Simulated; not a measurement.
# Lu2Se2, a composed functional: a self-consistent calculation at fixed positions

Program: an electronic-structure code (development build), plane waves with its own PAW datasets. The cell is a known structure type with other elements put in, then strained and with its atoms displaced. It was generated, and needn't be a real material.

## Input

Lengths are in Å, energies in eV and positions fractional. Keys for the starting density, mixing and convergence are left out.

```yaml
crystal:
  lattice:
    - [4.241561, 0.001213, -0.009191]
    - [-2.11973, 3.660519, 0.006513]
    - [-0.014921, 0.003594, 6.847216]
  atoms:
    - { symbol: Lu, position: [0.323575, 0.649521, 0.001418] }
    - { symbol: Lu, position: [0.667541, 0.344424, 0.525359] }
    - { symbol: Se, position: [0.333529, 0.676218, 0.350639] }
    - { symbol: Se, position: [0.607731, 0.322498, 0.884101] }
kpoints:
  mp_grid: { grid: [3, 3, 2], shift: [0, 0, 0] }
magnetization:
  spin_polarized: false
scf:
  occupations: { method: fermi_dirac }
hamiltonian:
  pseudopotentials: { kind: paw }
  xc:
    exchange: hjs_pbesol
    correlation: pbesol
    exx: { coeff: 0.201, omega: 0.196 }
basis:
  ecutwfc: 420
```

## Result

The hybrid ran on the mesh above. Its free energy and density were then corrected to a 5×5×3 mesh, by adding the change that a PBEsol run showed between the two meshes.

- Free energy: -40147.8962 eV per cell, -10036.9740 eV per atom (its zero depends on the PAW datasets)
- Valence electrons: 82
- k-points at the start of the run: 10
- Spin: not polarised

Electrons near each atom are the smooth valence density's integral over a sphere (radii in Å: Lu 1.40, Se 1.40). The spheres may overlap, only waves up to 11 Å⁻¹ are summed, and the values aren't ionic charges.

| Atom | Electrons |
|---|---|
| Lu 1 | 23.26 |
| Lu 2 | 22.99 |
| Se 3 | 15.37 |
| Se 4 | 15.51 |

Long-wave Fourier components of the smooth valence density, as its integral over the cell times exp(-iG·r), in electrons:

| h k l | d, Å | Re | Im |
|---|---|---|---|
| 0 0 1 | 6.847 | 2.59 | 1.35 |
| 1 0 0 | 3.671 | -33.6 | -3.50 |
| 1 -1 0 | 3.669 | -26.6 | -1.85 |
| 0 1 0 | 3.661 | -32.7 | -0.41 |
| 0 0 2 | 3.424 | 33.6 | 16.9 |
| 1 -1 -1 | 3.240 | -16.4 | 15.5 |
| 1 0 -1 | 3.240 | 12.9 | -17.5 |
| 1 0 1 | 3.231 | -17.9 | -22.8 |
| 0 1 1 | 3.230 | 16.2 | 14.7 |
| 1 -1 1 | 3.228 | 19.3 | 20.0 |
| 0 1 -1 | 3.227 | -19.1 | 16.1 |
| 1 -1 -2 | 2.509 | -9.72 | 1.90 |
| 1 0 -2 | 2.508 | -19.3 | 11.6 |
| 0 1 2 | 2.502 | -19.7 | -8.67 |

This state isn't known to be the ground state.
